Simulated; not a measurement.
# In3Rh3Dy3, r2SCAN: a self-consistent calculation at fixed positions

Program: an electronic-structure code (development build), plane waves with its own PAW datasets. The cell is strained, with displaced atoms. It was generated, and needn't be a real material.

## Input

Lengths are in Å, energies in eV and positions fractional. Keys for the starting density, mixing and convergence are left out.

```yaml
crystal:
  lattice:
    - [7.283912, -0.13703, -0.060797]
    - [-3.760627, 6.507602, 0.025189]
    - [-0.031587, -0.003125, 3.826957]
  atoms:
    - { symbol: In, position: [0.244266, 0.000173, 0.014546] }
    - { symbol: In, position: [0.744483, 0.746655, 0.978059] }
    - { symbol: In, position: [0.986542, 0.244712, 0.982554] }
    - { symbol: Rh, position: [0.004628, 0.999449, 0.485931] }
    - { symbol: Rh, position: [0.330313, 0.668369, 0.985948] }
    - { symbol: Rh, position: [0.656531, 0.317903, 0.983254] }
    - { symbol: Dy, position: [0.604862, 0.011569, 0.505475] }
    - { symbol: Dy, position: [0.40346, 0.414597, 0.490494] }
    - { symbol: Dy, position: [0.988975, 0.57146, 0.495834] }
kpoints:
  mp_grid: { grid: [3, 3, 5], shift: [0.5, 0.5, 0.0] }
magnetization:
  spin_polarized: false
scf:
  occupations: { method: fermi_dirac, width: 0.0391 }
  lower_state_search: standard
hamiltonian:
  pseudopotentials: { kind: paw }
  xc: r2scan
basis:
  ecutwfc: 500
```

## Result

- Free energy: -67927.7183 eV per cell, -7547.5243 eV per atom (its zero depends on the PAW datasets)
- Energy extrapolated to zero smearing: -67927.6128 eV per cell
- Valence electrons: 150
- k-points at the start of the run: 23
- Spin: not polarised

Electrons near each atom are the smooth valence density's integral over a sphere (radii in Å: In 1.40, Rh 1.40, Dy 1.40). The spheres may overlap, only waves up to 11 Å⁻¹ are summed, and the values aren't ionic charges.

| Atom | Electrons |
|---|---|
| In 1 | 11.74 |
| In 2 | 11.71 |
| In 3 | 11.77 |
| Rh 4 | 16.57 |
| Rh 5 | 16.37 |
| Rh 6 | 16.43 |
| Dy 7 | 17.96 |
| Dy 8 | 17.92 |
| Dy 9 | 17.93 |

Long-wave Fourier components of the smooth valence density, as its integral over the cell times exp(-iG·r), in electrons:

| h k l | d, Å | Re | Im |
|---|---|---|---|
| 1 -1 0 | 6.440 | -2.13 | 1.95 |
| 0 1 0 | 6.436 | -0.57 | -3.22 |
| 1 0 0 | 6.237 | -0.17 | 1.81 |
| 0 0 1 | 3.827 | -4.06 | 2.02 |
| 1 -2 0 | 3.758 | 11.7 | 5.82 |
| 2 -1 0 | 3.640 | 8.28 | -13.3 |
| 1 1 0 | 3.637 | 11.6 | 11.5 |
| 1 -1 -1 | 3.310 | -4.45 | 0.85 |
| 0 1 -1 | 3.292 | -3.38 | 2.81 |
| 0 1 1 | 3.286 | -3.84 | 0.15 |
| 1 0 -1 | 3.284 | -4.44 | 0.41 |
| 1 -1 1 | 3.270 | -8.21 | -3.23 |
| 1 0 1 | 3.240 | -9.97 | -2.44 |
| 2 -2 0 | 3.220 | 18.3 | -0.88 |

This state isn't known to be the ground state.
